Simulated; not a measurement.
# SC3H6, PBE: a self-consistent calculation at fixed positions

Program: an electronic-structure code (development build), plane waves with its own PAW datasets. The system is an isolated atom, molecule or cluster in a periodic box.

## Input

Lengths are in Å, energies in eV and positions fractional. Keys for the starting density, mixing and convergence are left out.

```yaml
crystal:
  lattice:
    - [12.922605, 0.0, 0.0]
    - [0.0, 12.776602, 0.0]
    - [0.0, 0.0, 12.022957]
  atoms:
    - { symbol: S, position: [0.378634515, 0.428994169, 0.406966793] }
    - { symbol: C, position: [0.449631955, 0.420813804, 0.508883238] }
    - { symbol: C, position: [0.560766591, 0.464404252, 0.506691554] }
    - { symbol: C, position: [0.550915934, 0.582375866, 0.510416306] }
    - { symbol: H, position: [0.424748633, 0.382961321, 0.587262759] }
    - { symbol: H, position: [0.595522412, 0.440380316, 0.427738663] }
    - { symbol: H, position: [0.603900576, 0.435033562, 0.572137345] }
    - { symbol: H, position: [0.490368037, 0.608739377, 0.458788748] }
    - { symbol: H, position: [0.543145981, 0.610525486, 0.593033207] }
    - { symbol: H, position: [0.621365485, 0.617038679, 0.47746517] }
kpoints:
  mp_grid: { grid: [1, 1, 1], shift: [0.0, 0.0, 0.0] }
magnetization:
  spin_polarized: false
scf:
  occupations: { method: gaussian, width: 0.0365 }
  lower_state_search: "off"
hamiltonian:
  pseudopotentials: { kind: paw }
  xc: pbe
basis:
  ecutwfc: 420
```

## Result

- Free energy: -1749.9980 eV per cell, -174.9998 eV per atom (its zero depends on the PAW datasets)
- Energy extrapolated to zero smearing: -1749.9980 eV per cell
- Valence electrons: 24
- k-points at the start of the run: 1
- Spin: not polarised

Electrons near each atom are the smooth valence density's integral over a sphere (radii in Å: S 1.32, C 1.06, H 0.66). The spheres may overlap, only waves up to 11 Å⁻¹ are summed, and the values aren't ionic charges.

| Atom | Electrons |
|---|---|
| S 1 | 5.80 |
| C 2 | 4.48 |
| C 3 | 4.72 |
| C 4 | 4.73 |
| H 5 | 0.85 |
| H 6 | 0.87 |
| H 7 | 0.96 |
| H 8 | 0.92 |
| H 9 | 0.92 |
| H 10 | 0.88 |

Long-wave Fourier components of the smooth valence density, as its integral over the cell times exp(-iG·r), in electrons:

| h k l | d, Å | Re | Im |
|---|---|---|---|
| 1 0 0 | 12.923 | -20.1 | -1.03 |
| 0 1 0 | 12.777 | -20.5 | -2.78 |
| 0 0 1 | 12.023 | -21.6 | -1.97 |
| 1 1 0 | 9.086 | 14.3 | 2.66 |
| 1 -1 0 | 9.086 | 20.1 | -1.13 |
| 1 0 1 | 8.802 | 16.2 | 1.46 |
| 1 0 -1 | 8.802 | 20.3 | -0.73 |
| 0 1 1 | 8.756 | 17.4 | 3.98 |
| 0 1 -1 | 8.756 | 19.5 | 0.44 |
| 1 1 1 | 7.249 | -10.6 | -2.08 |
| 1 1 -1 | 7.249 | -15.6 | -1.36 |
| 1 -1 1 | 7.249 | -17.1 | -0.38 |
| 1 -1 -1 | 7.249 | -19.2 | 2.97 |
| 2 0 0 | 6.461 | 11.3 | 0.28 |

This state isn't known to be the ground state.
